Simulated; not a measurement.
# O12Ba, r2SCAN: a self-consistent calculation at fixed positions

Program: an electronic-structure code (development build), plane waves with its own PAW datasets. The system is an isolated atom, molecule or cluster in a periodic box.

## Input

Lengths are in Å, energies in eV and positions fractional. Keys for the starting density, mixing and convergence are left out.

```yaml
crystal:
  lattice:
    - [13.351379, 0.0, 0.0]
    - [0.0, 13.041127, 0.0]
    - [0.0, 0.0, 13.697744]
  atoms:
    - { symbol: O, position: [0.488427641, 0.328017913, 0.392753252] }
    - { symbol: O, position: [0.562988247, 0.502933238, 0.312290653] }
    - { symbol: O, position: [0.669038671, 0.402836542, 0.446864807] }
    - { symbol: O, position: [0.426302395, 0.328014411, 0.579458848] }
    - { symbol: O, position: [0.605642273, 0.400317336, 0.633253689] }
    - { symbol: O, position: [0.679607817, 0.573125406, 0.550872784] }
    - { symbol: O, position: [0.320392183, 0.426768538, 0.44779262] }
    - { symbol: O, position: [0.393317774, 0.59945804, 0.367074212] }
    - { symbol: O, position: [0.573114442, 0.671985589, 0.419107022] }
    - { symbol: O, position: [0.438043646, 0.498399921, 0.687709347] }
    - { symbol: O, position: [0.33025574, 0.598246497, 0.551657998] }
    - { symbol: Ba, position: [0.499118165, 0.497752947, 0.496868169] }
    - { symbol: O, position: [0.511895223, 0.670612507, 0.60325536] }
kpoints:
  mp_grid: { grid: [1, 1, 1], shift: [0.0, 0.0, 0.0] }
magnetization:
  spin_polarized: false
scf:
  occupations: { method: fermi_dirac, width: 0.0163 }
  lower_state_search: "off"
hamiltonian:
  pseudopotentials: { kind: paw }
  xc: r2scan
basis:
  ecutwfc: 500
```

## Result

- Free energy: -12716.7601 eV per cell, -978.2123 eV per atom (its zero depends on the PAW datasets)
- Energy extrapolated to zero smearing: -12716.7201 eV per cell
- Valence electrons: 82
- k-points at the start of the run: 1
- Spin: not polarised

Electrons near each atom are the smooth valence density's integral over a sphere (radii in Å: O 0.95, Ba 1.40). The spheres may overlap, only waves up to 11 Å⁻¹ are summed, and the values aren't ionic charges.

| Atom | Electrons |
|---|---|
| O 1 | 5.07 |
| O 2 | 5.06 |
| O 3 | 5.06 |
| O 4 | 5.06 |
| O 5 | 5.06 |
| O 6 | 5.05 |
| O 7 | 5.06 |
| O 8 | 5.07 |
| O 9 | 5.05 |
| O 10 | 5.05 |
| O 11 | 5.05 |
| Ba 12 | 7.42 |
| O 13 | 5.06 |

Long-wave Fourier components of the smooth valence density, as its integral over the cell times exp(-iG·r), in electrons:

| h k l | d, Å | Re | Im |
|---|---|---|---|
| 0 0 1 | 13.698 | -63.7 | -0.44 |
| 1 0 0 | 13.351 | -62.5 | -0.07 |
| 0 1 0 | 13.041 | -61.9 | -0.08 |
| 1 0 1 | 9.561 | 47.7 | 0.43 |
| 1 0 -1 | 9.561 | 46.4 | -0.26 |
| 0 1 1 | 9.445 | 47.3 | 0.33 |
| 0 1 -1 | 9.445 | 47.2 | -0.28 |
| 1 1 0 | 9.329 | 46.0 | 0.14 |
| 1 -1 0 | 9.329 | 46.0 | -0.09 |
| 1 1 1 | 7.711 | -34.1 | -0.30 |
| 1 1 -1 | 7.711 | -32.2 | 0.10 |
| 1 -1 1 | 7.711 | -34.4 | -0.24 |
| 1 -1 -1 | 7.711 | -34.6 | 0.26 |
| 0 0 2 | 6.849 | 25.2 | 0.60 |

This state isn't known to be the ground state.
